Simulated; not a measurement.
# Bi2O4ISm, PBE: a self-consistent calculation at fixed positions

Program: an electronic-structure code (development build), plane waves with its own PAW datasets. The cell matches entry 1526539 of the Crystallography Open Database, at 0.976 times its volume per atom.

## Input

Lengths are in Å, energies in eV and positions fractional. Keys for the starting density, mixing and convergence are left out.

```yaml
crystal:
  lattice:
    - [3.906056, 0.0, 0.0]
    - [0.0, 3.906056, 0.0]
    - [0.0, 0.0, 9.517435]
  atoms:
    - { symbol: Bi, position: [0.5, 0.5, 0.7386] }
    - { symbol: Bi, position: [0.5, 0.5, 0.2614] }
    - { symbol: O, position: [0.5, 0.0, 0.855] }
    - { symbol: O, position: [0.0, 0.5, 0.855] }
    - { symbol: O, position: [0.5, 0.0, 0.145] }
    - { symbol: O, position: [0.0, 0.5, 0.145] }
    - { symbol: I, position: [0.0, 0.0, 0.5] }
    - { symbol: Sm, position: [0.0, 0.0, 0.0] }
kpoints:
  mp_grid: { grid: [5, 5, 2], shift: [0.0, 0.0, 0.5] }
magnetization:
  spin_polarized: false
scf:
  occupations: { method: fermi_dirac }
  lower_state_search: "off"
hamiltonian:
  pseudopotentials: { kind: paw }
  xc: pbe
basis:
  ecutwfc: 420
```

## Result

- Free energy: -42820.3263 eV per cell, -5352.5408 eV per atom (its zero depends on the PAW datasets)
- Energy extrapolated to zero smearing: -42819.9772 eV per cell
- Valence electrons: 87
- k-points at the start of the run: 6
- Spin: not polarised

Electrons near each atom are the smooth valence density's integral over a sphere (radii in Å: Bi 1.40, O 0.95, I 1.40, Sm 1.40). The spheres may overlap, only waves up to 11 Å⁻¹ are summed, and the values aren't ionic charges.

| Atom | Electrons |
|---|---|
| Bi 1 | 12.73 |
| Bi 2 | 12.73 |
| O 3 | 5.69 |
| O 4 | 5.69 |
| O 5 | 5.69 |
| O 6 | 5.69 |
| I 7 | 15.13 |
| Sm 8 | 13.78 |

Long-wave Fourier components of the smooth valence density, as its integral over the cell times exp(-iG·r), in electrons:

| h k l | d, Å | Re | Im |
|---|---|---|---|
| 0 0 1 | 9.517 | 11.2 | 0.00 |
| 0 0 2 | 4.759 | -1.77 | 0.00 |
| 0 1 0 | 3.906 | 3.43 | 0.00 |
| 1 0 0 | 3.906 | 3.43 | 0.00 |
| 0 1 1 | 3.614 | -0.05 | 0.00 |
| 0 1 -1 | 3.614 | -0.05 | 0.00 |
| 1 0 1 | 3.614 | -0.05 | 0.00 |
| 1 0 -1 | 3.614 | -0.05 | 0.00 |
| 0 0 3 | 3.172 | -15.1 | 0.00 |
| 0 1 2 | 3.019 | 34.6 | 0.00 |
| 0 1 -2 | 3.019 | 34.6 | 0.00 |
| 1 0 2 | 3.019 | 34.6 | 0.00 |
| 1 0 -2 | 3.019 | 34.6 | 0.00 |
| 1 1 0 | 2.762 | 14.5 | 0.00 |

This state isn't known to be the ground state.
